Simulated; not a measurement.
# NbO6Ba2Tb, r2SCAN: a self-consistent calculation at fixed positions

Program: an electronic-structure code (development build), plane waves with its own PAW datasets. The cell is strained, with displaced atoms. It was generated, and needn't be a real material.

## Input

Lengths are in Å, energies in eV and positions fractional. Keys for the starting density, mixing and convergence are left out.

```yaml
crystal:
  lattice:
    - [0.013845, 5.951443, 0.000472]
    - [5.950993, 0.013845, -0.011647]
    - [2.990672, 2.982309, -4.222236]
  atoms:
    - { symbol: Nb, position: [0.483417, 0.498972, 0.026942], spin: 1.0 }
    - { symbol: O, position: [0.278175, 0.22719, 0.019014] }
    - { symbol: O, position: [0.268193, 0.697887, 0.971809] }
    - { symbol: O, position: [0.696154, 0.747974, 0.016581] }
    - { symbol: O, position: [0.735556, 0.310193, 0.98746] }
    - { symbol: Ba, position: [0.74031, 0.224261, 0.517754] }
    - { symbol: Ba, position: [0.275887, 0.750868, 0.493375] }
    - { symbol: O, position: [0.252557, 0.271284, 0.475359] }
    - { symbol: O, position: [0.720318, 0.711102, 0.547296] }
    - { symbol: Tb, position: [0.972118, 0.985602, 0.038261], spin: -6.0 }
kpoints:
  mp_grid: { grid: [4, 4, 4], shift: [0.0, 0.5, 0.0] }
magnetization:
  spin_polarized: true
scf:
  occupations: { method: gaussian, width: 0.2859 }
hamiltonian:
  pseudopotentials: { kind: paw }
  xc: r2scan
basis:
  ecutwfc: 500
```

## Result

- Free energy: -29877.7243 eV per cell, -2987.7724 eV per atom (its zero depends on the PAW datasets)
- Energy extrapolated to zero smearing: -29877.7242 eV per cell
- Valence electrons: 88
- k-points at the start of the run: 32
- Spin: collinear
- Total spin moment of the cell: about -6.0 μB

Electrons near each atom are the smooth valence density's integral over a sphere (radii in Å: Nb 1.40, O 0.95, Ba 1.40, Tb 1.40). The spheres may overlap, only waves up to 11 Å⁻¹ are summed, and the values aren't ionic charges. The spin moments are the program's own, from other spheres that don't overlap.

| Atom | Electrons | Spin moment, μB |
|---|---|---|
| Nb 1 | 12.83 | 0.00 |
| O 2 | 5.74 | 0.00 |
| O 3 | 5.87 | 0.00 |
| O 4 | 5.81 | 0.00 |
| O 5 | 5.81 | 0.00 |
| Ba 6 | 7.36 | 0.00 |
| Ba 7 | 7.38 | 0.00 |
| O 8 | 5.79 | 0.00 |
| O 9 | 5.78 | 0.00 |
| Tb 10 | 16.91 | -5.83 |

Long-wave Fourier components of the smooth valence density, as the integral over the cell of the density times exp(-iG·r), in electrons:

| h k l | d, Å | Re | Im |
|---|---|---|---|
| 0 1 1 | 4.871 | 1.32 | -1.29 |
| 1 0 0 | 4.863 | -1.14 | 1.38 |
| 1 0 1 | 4.862 | 1.06 | -0.41 |
| 0 1 0 | 4.853 | 1.32 | 1.38 |
| 1 1 1 | 4.218 | 22.3 | 1.09 |
| 0 0 1 | 4.217 | 22.3 | -3.58 |
| 1 -1 0 | 4.198 | 23.2 | 3.68 |
| 1 1 2 | 2.986 | 14.8 | -1.80 |
| 1 -1 -1 | 2.979 | 15.6 | 5.80 |
| 1 1 0 | 2.978 | 15.5 | 0.94 |
| 2 0 1 | 2.976 | 16.8 | 0.19 |
| 0 2 1 | 2.975 | 18.0 | -1.48 |
| 1 -1 1 | 2.971 | 16.1 | -5.14 |
| 0 1 2 | 2.546 | 2.84 | -3.01 |

This state isn't known to be the ground state. An open f shell has many self-consistent states, and a run often ends in a higher one.
